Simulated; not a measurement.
# NaBr6YCs2, a composed functional: a self-consistent calculation at fixed positions

Program: an electronic-structure code (development build), plane waves with its own PAW datasets. The cell is strained, with displaced atoms. It was generated, and needn't be a real material.

## Input

Lengths are in Å, energies in eV and positions fractional. Keys for the starting density, mixing and convergence are left out.

```yaml
crystal:
  lattice:
    - [0.078832, 5.730425, 5.579898]
    - [5.511514, 0.128356, 5.530375]
    - [5.762349, 5.931736, -0.122479]
  atoms:
    - { symbol: Na, position: [0.517802, 0.451993, 0.518578] }
    - { symbol: Br, position: [0.75308, 0.261773, 0.221178] }
    - { symbol: Br, position: [0.246009, 0.721697, 0.270654] }
    - { symbol: Br, position: [0.256821, 0.728356, 0.76241] }
    - { symbol: Br, position: [0.747618, 0.283814, 0.746477] }
    - { symbol: Br, position: [0.252348, 0.267326, 0.748229] }
    - { symbol: Br, position: [0.72679, 0.764607, 0.265175] }
    - { symbol: "Y", position: [0.97396, 0.004548, 0.993978] }
    - { symbol: Cs, position: [0.259685, 0.23585, 0.282781] }
    - { symbol: Cs, position: [0.779392, 0.74654, 0.742373] }
kpoints:
  mp_grid: { grid: [3, 3, 3], shift: [0.0, 0.0, 0.5] }
magnetization:
  spin_polarized: false
scf:
  occupations: { method: fermi_dirac }
  lower_state_search: "off"
hamiltonian:
  pseudopotentials: { kind: paw }
  xc:
    exchange: { pbe: { weight: 1.0, kappa: 0.683, mu: 0.2782 } }
    correlation: pbe
basis:
  ecutwfc: 420
```

## Result

- Free energy: -33695.5705 eV per cell, -3369.5570 eV per atom (its zero depends on the PAW datasets)
- Energy extrapolated to zero smearing: -33695.5705 eV per cell
- Valence electrons: 80
- k-points at the start of the run: 14
- Spin: not polarised

Electrons near each atom are the smooth valence density's integral over a sphere (radii in Å: Na 1.40, Br 1.40, Y 1.40, Cs 1.40). The spheres may overlap, only waves up to 11 Å⁻¹ are summed, and the values aren't ionic charges.

| Atom | Electrons |
|---|---|
| Na 1 | 8.38 |
| Br 2 | 6.14 |
| Br 3 | 6.07 |
| Br 4 | 6.10 |
| Br 5 | 6.13 |
| Br 6 | 6.11 |
| Br 7 | 6.11 |
| Y 8 | 8.73 |
| Cs 9 | 6.67 |
| Cs 10 | 6.67 |

Long-wave Fourier components of the smooth valence density, as its integral over the cell times exp(-iG·r), in electrons:

| h k l | d, Å | Re | Im |
|---|---|---|---|
| 0 0 1 | 6.754 | -0.92 | 1.54 |
| 1 1 1 | 6.560 | 2.52 | 0.72 |
| 1 0 0 | 6.446 | 0.43 | 2.02 |
| 0 1 0 | 6.366 | -2.14 | -2.56 |
| 1 0 1 | 5.759 | 14.7 | 3.32 |
| 1 1 0 | 5.614 | 14.4 | 3.91 |
| 0 1 1 | 5.589 | 14.5 | -1.44 |
| 1 1 2 | 4.132 | 14.6 | -2.04 |
| 0 1 -1 | 4.043 | 13.9 | 3.81 |
| 1 0 -1 | 4.022 | 14.6 | 0.96 |
| 2 1 1 | 3.997 | 14.0 | 0.08 |
| 1 2 1 | 3.902 | 13.6 | 3.07 |
| 1 -1 0 | 3.900 | 13.6 | -1.63 |
| 1 0 2 | 3.534 | 3.65 | 3.50 |

This state isn't known to be the ground state.
